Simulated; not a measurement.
# Pd2GeDy, PBE: a self-consistent calculation at fixed positions

Program: an electronic-structure code (development build), plane waves with its own PAW datasets. The cell is a known structure type with other elements put in, then strained and with its atoms displaced. It was generated, and needn't be a real material.

## Input

Lengths are in Å, energies in eV and positions fractional. Keys for the starting density, mixing and convergence are left out.

```yaml
crystal:
  lattice:
    - [0.053036, 3.208962, 3.19709]
    - [3.211319, 0.076635, 3.173491]
    - [3.246289, 3.220334, 0.041664]
  atoms:
    - { symbol: Pd, position: [0.172696, 0.303998, 0.259541] }
    - { symbol: Pd, position: [0.747342, 0.77409, 0.79729] }
    - { symbol: Ge, position: [0.462228, 0.50518, 0.538888] }
    - { symbol: Dy, position: [0.968011, 0.000885, 0.085497] }
kpoints:
  mp_grid: { grid: [5, 5, 5], shift: [0.0, 0.5, 0.5] }
magnetization:
  spin_polarized: false
scf:
  occupations: { method: fermi_dirac }
  lower_state_search: "off"
hamiltonian:
  pseudopotentials: { kind: paw }
  xc: pbe
basis:
  ecutwfc: 420
```

## Result

- Free energy: -28844.2260 eV per cell, -7211.0565 eV per atom (its zero depends on the PAW datasets)
- Energy extrapolated to zero smearing: -28843.8433 eV per cell
- Valence electrons: 70
- k-points at the start of the run: 63
- Spin: not polarised

Electrons near each atom are the smooth valence density's integral over a sphere (radii in Å: Pd 1.40, Ge 1.40, Dy 1.40). The spheres may overlap, only waves up to 11 Å⁻¹ are summed, and the values aren't ionic charges.

| Atom | Electrons |
|---|---|
| Pd 1 | 17.56 |
| Pd 2 | 17.55 |
| Ge 3 | 13.09 |
| Dy 4 | 18.34 |

Long-wave Fourier components of the smooth valence density, as its integral over the cell times exp(-iG·r), in electrons:

| h k l | d, Å | Re | Im |
|---|---|---|---|
| 1 1 1 | 3.739 | -3.90 | -3.28 |
| 0 0 1 | 3.674 | 5.10 | -5.36 |
| 1 0 0 | 3.657 | 9.72 | 1.90 |
| 0 1 0 | 3.621 | 1.25 | 0.89 |
| 0 1 1 | 3.201 | -1.33 | 0.48 |
| 1 0 1 | 3.175 | -0.35 | -6.11 |
| 1 1 0 | 3.164 | -1.39 | 4.46 |
| 1 1 2 | 2.286 | 29.6 | -15.6 |
| 2 1 1 | 2.264 | 33.1 | 1.40 |
| 1 2 1 | 2.256 | 33.0 | -10.9 |
| 1 0 -1 | 2.244 | 30.0 | 17.5 |
| 1 -1 0 | 2.224 | 31.4 | 11.8 |
| 0 1 -1 | 2.219 | 32.7 | 5.44 |
| 1 2 2 | 1.948 | 1.75 | -6.44 |

This state isn't known to be the ground state.
